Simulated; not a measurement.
# S4Ti2Na2, PBE: a self-consistent calculation at fixed positions

Program: an electronic-structure code (development build), plane waves with its own PAW datasets. The cell is a known structure type with other elements put in, then strained and with its atoms displaced. It was generated, and needn't be a real material.

## Input

Lengths are in Å, energies in eV and positions fractional. Keys for the starting density, mixing and convergence are left out.

```yaml
crystal:
  lattice:
    - [1.619564, 2.881692, 0.080928]
    - [-1.609365, 2.875803, 0.056731]
    - [0.106966, 0.351338, 14.854472]
  atoms:
    - { symbol: S, position: [0.390367, 0.280645, 0.145036] }
    - { symbol: S, position: [0.678184, 0.649171, 0.633018] }
    - { symbol: S, position: [0.328272, 0.355106, 0.382207] }
    - { symbol: S, position: [0.646158, 0.715247, 0.858193] }
    - { symbol: Ti, position: [0.026413, 0.9981, 0.246018] }
    - { symbol: Ti, position: [0.977728, 0.017613, 0.753085] }
    - { symbol: Na, position: [0.942766, 0.099789, 0.989206] }
    - { symbol: Na, position: [0.957324, 0.028735, 0.494661] }
kpoints:
  mp_grid: { grid: [6, 6, 2], shift: [0.5, 0.5, 0.0] }
magnetization:
  spin_polarized: false
scf:
  occupations: { method: fermi_dirac, width: 0.0399 }
  lower_state_search: "off"
hamiltonian:
  pseudopotentials: { kind: paw }
  xc: pbe
basis:
  ecutwfc: 420
```

## Result

- Free energy: -11588.8478 eV per cell, -1448.6060 eV per atom (its zero depends on the PAW datasets)
- Energy extrapolated to zero smearing: -11588.8242 eV per cell
- Valence electrons: 66
- k-points at the start of the run: 36
- Spin: not polarised

Electrons near each atom are the smooth valence density's integral over a sphere (radii in Å: S 1.32, Ti 1.40, Na 1.40). The spheres may overlap, only waves up to 11 Å⁻¹ are summed, and the values aren't ionic charges.

| Atom | Electrons |
|---|---|
| S 1 | 5.49 |
| S 2 | 5.35 |
| S 3 | 5.32 |
| S 4 | 5.51 |
| Ti 5 | 10.91 |
| Ti 6 | 10.97 |
| Na 7 | 8.39 |
| Na 8 | 8.58 |

Long-wave Fourier components of the smooth valence density, as its integral over the cell times exp(-iG·r), in electrons:

| h k l | d, Å | Re | Im |
|---|---|---|---|
| 0 0 1 | 14.841 | -0.51 | 0.62 |
| 0 0 2 | 7.420 | -7.53 | 1.65 |
| 0 0 3 | 4.947 | -3.24 | 0.07 |
| 0 0 4 | 3.710 | 17.1 | 4.78 |
| 0 0 5 | 2.968 | 3.82 | 0.29 |
| 1 1 0 | 2.876 | 21.9 | -1.70 |
| 1 1 1 | 2.849 | 4.96 | -2.58 |
| 1 0 0 | 2.819 | 20.6 | 4.28 |
| 0 1 0 | 2.812 | 21.6 | -5.63 |
| 1 1 -1 | 2.799 | -4.99 | -2.19 |
| 1 0 1 | 2.788 | -8.13 | 1.49 |
| 0 1 1 | 2.768 | -4.49 | -2.48 |
| 0 1 -1 | 2.757 | 5.54 | -2.51 |
| 1 0 -1 | 2.752 | 7.14 | 0.38 |

This state isn't known to be the ground state.
